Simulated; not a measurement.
# S4Li2Nb2H2Al2Sr, a composed functional: a self-consistent calculation at fixed positions

Program: an electronic-structure code (development build), plane waves with its own PAW datasets. The cell is a stack of two films. It was generated, and needn't be a real material.

## Input

Lengths are in Å, energies in eV and positions fractional. Keys for the starting density, mixing and convergence are left out.

```yaml
crystal:
  lattice:
    - [3.987949, 0.025779, -0.004377]
    - [2.016297, 3.452281, -0.010884]
    - [-0.018326, -0.042041, 16.363949]
  atoms:
    - { symbol: S, position: [0.654813, 0.641206, 0.53037] }
    - { symbol: S, position: [0.001467, 0.937016, 0.235633] }
    - { symbol: S, position: [0.614466, 0.657333, 0.095816] }
    - { symbol: S, position: [0.940738, 0.982088, 0.382569] }
    - { symbol: Li, position: [0.235487, 0.319826, 0.459912] }
    - { symbol: Li, position: [0.268041, 0.310647, 0.180771] }
    - { symbol: Nb, position: [0.287406, 0.286978, 0.032181] }
    - { symbol: Nb, position: [0.265307, 0.353474, 0.308023] }
    - { symbol: H, position: [0.505201, 0.370459, 0.912509] }
    - { symbol: H, position: [0.900794, 0.700272, 0.828205] }
    - { symbol: Al, position: [0.565071, 0.350929, 0.671313] }
    - { symbol: Al, position: [0.889182, 0.693906, 0.698808] }
    - { symbol: Sr, position: [0.206119, 0.032988, 0.876438] }
kpoints:
  mp_grid: { grid: [5, 5, 2], shift: [0.5, 0.5, 0.0] }
magnetization:
  spin_polarized: false
scf:
  occupations: { method: fermi_dirac }
  lower_state_search: "off"
hamiltonian:
  pseudopotentials: { kind: paw }
  xc: { exchange: rpw86, correlation: lda }
basis:
  ecutwfc: 420
```

## Result

- Free energy: -18208.0202 eV per cell, -1400.6169 eV per atom (its zero depends on the PAW datasets)
- Energy extrapolated to zero smearing: -18207.8776 eV per cell
- Valence electrons: 74
- k-points at the start of the run: 26
- Spin: not polarised

Electrons near each atom are the smooth valence density's integral over a sphere (radii in Å: S 1.32, Li 1.40, Nb 1.40, H 0.66, Al 1.40, Sr 1.40). The spheres may overlap, only waves up to 11 Å⁻¹ are summed, and the values aren't ionic charges.

| Atom | Electrons |
|---|---|
| S 1 | 5.24 |
| S 2 | 5.64 |
| S 3 | 5.53 |
| S 4 | 5.49 |
| Li 5 | 2.99 |
| Li 6 | 3.74 |
| Nb 7 | 11.36 |
| Nb 8 | 11.54 |
| H 9 | 0.71 |
| H 10 | 0.71 |
| Al 11 | 2.30 |
| Al 12 | 2.34 |
| Sr 13 | 8.17 |

Long-wave Fourier components of the smooth valence density, as its integral over the cell times exp(-iG·r), in electrons:

| h k l | d, Å | Re | Im |
|---|---|---|---|
| 0 0 1 | 16.364 | 7.48 | -16.3 |
| 0 0 2 | 8.182 | 1.74 | 6.61 |
| 0 0 3 | 5.455 | 7.09 | 1.68 |
| 0 0 4 | 4.091 | 0.55 | -11.8 |
| 1 1 0 | 3.469 | -11.7 | 3.51 |
| 0 1 0 | 3.439 | -2.14 | -11.4 |
| 1 0 0 | 3.431 | 0.68 | -17.2 |
| 1 1 -1 | 3.397 | -14.6 | -6.47 |
| 1 1 1 | 3.391 | 5.33 | 1.27 |
| 0 1 -1 | 3.369 | 8.96 | -9.01 |
| 0 1 1 | 3.362 | -4.40 | -1.84 |
| 1 0 1 | 3.358 | -10.4 | -10.7 |
| 1 0 -1 | 3.357 | 4.07 | -7.03 |
| 0 0 5 | 3.273 | -8.64 | -8.57 |

This state isn't known to be the ground state.
